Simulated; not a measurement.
# H4K2N2Pt, PBE: a self-consistent calculation at fixed positions

Program: an electronic-structure code (development build), plane waves with its own PAW datasets. The cell is a crystal's, with a point defect. It was generated, and needn't be a real material.

## Input

Lengths are in Å, energies in eV and positions fractional. Keys for the starting density, mixing and convergence are left out.

```yaml
crystal:
  lattice:
    - [4.937237, 0.064864, -0.064645]
    - [0.055218, 4.012918, -0.178355]
    - [-0.764306, -0.291738, 6.653898]
  atoms:
    - { symbol: H, position: [0.315477, 0.039696, 0.859169] }
    - { symbol: H, position: [0.689126, 0.53396, 0.12359] }
    - { symbol: H, position: [0.73308, 0.970824, 0.141213] }
    - { symbol: H, position: [0.271773, 0.457535, 0.888802] }
    - { symbol: K, position: [0.226182, 0.2344, 0.279229] }
    - { symbol: K, position: [0.742302, 0.75031, 0.688101] }
    - { symbol: "N", position: [0.335369, 0.22964, 0.778362] }
    - { symbol: "N", position: [0.734079, 0.756646, 0.241508] }
    - { symbol: Pt, position: [0.278183, 0.771801, 0.959877] }
kpoints:
  mp_grid: { grid: [4, 5, 3], shift: [0.0, 0.5, 0.5] }
magnetization:
  spin_polarized: false
scf:
  occupations: { method: fermi_dirac }
  lower_state_search: "off"
hamiltonian:
  pseudopotentials: { kind: paw }
  xc: pbe
basis:
  ecutwfc: 420
```

## Result

- Free energy: -16423.9188 eV per cell, -1824.8799 eV per atom (its zero depends on the PAW datasets)
- Energy extrapolated to zero smearing: -16423.8961 eV per cell
- Valence electrons: 50
- k-points at the start of the run: 31
- Spin: not polarised

Electrons near each atom are the smooth valence density's integral over a sphere (radii in Å: H 0.66, K 1.40, N 1.02, Pt 1.40). The spheres may overlap, only waves up to 11 Å⁻¹ are summed, and the values aren't ionic charges.

| Atom | Electrons |
|---|---|
| H 1 | 1.41 |
| H 2 | 0.78 |
| H 3 | 0.79 |
| H 4 | 1.22 |
| K 5 | 7.90 |
| K 6 | 7.87 |
| N 7 | 5.02 |
| N 8 | 4.88 |
| Pt 9 | 17.70 |

Long-wave Fourier components of the smooth valence density, as its integral over the cell times exp(-iG·r), in electrons:

| h k l | d, Å | Re | Im |
|---|---|---|---|
| 0 0 1 | 6.624 | 14.9 | 3.52 |
| 1 0 0 | 4.897 | -5.38 | -13.9 |
| 1 0 -1 | 4.198 | -4.36 | -11.4 |
| 0 1 0 | 4.001 | 3.18 | 13.5 |
| 1 0 1 | 3.721 | -1.97 | -17.3 |
| 0 1 -1 | 3.563 | 7.31 | 10.2 |
| 0 0 2 | 3.312 | -6.04 | 4.87 |
| 0 1 1 | 3.301 | -4.07 | 10.1 |
| 1 1 0 | 3.123 | -6.99 | -3.64 |
| 1 -1 0 | 3.074 | 5.94 | -0.69 |
| 1 1 -1 | 3.001 | 13.7 | -5.45 |
| 1 0 -2 | 2.919 | -13.8 | -7.75 |
| 1 -1 -1 | 2.802 | -14.3 | 3.69 |
| 1 -1 1 | 2.775 | -9.10 | -3.69 |

This state isn't known to be the ground state.
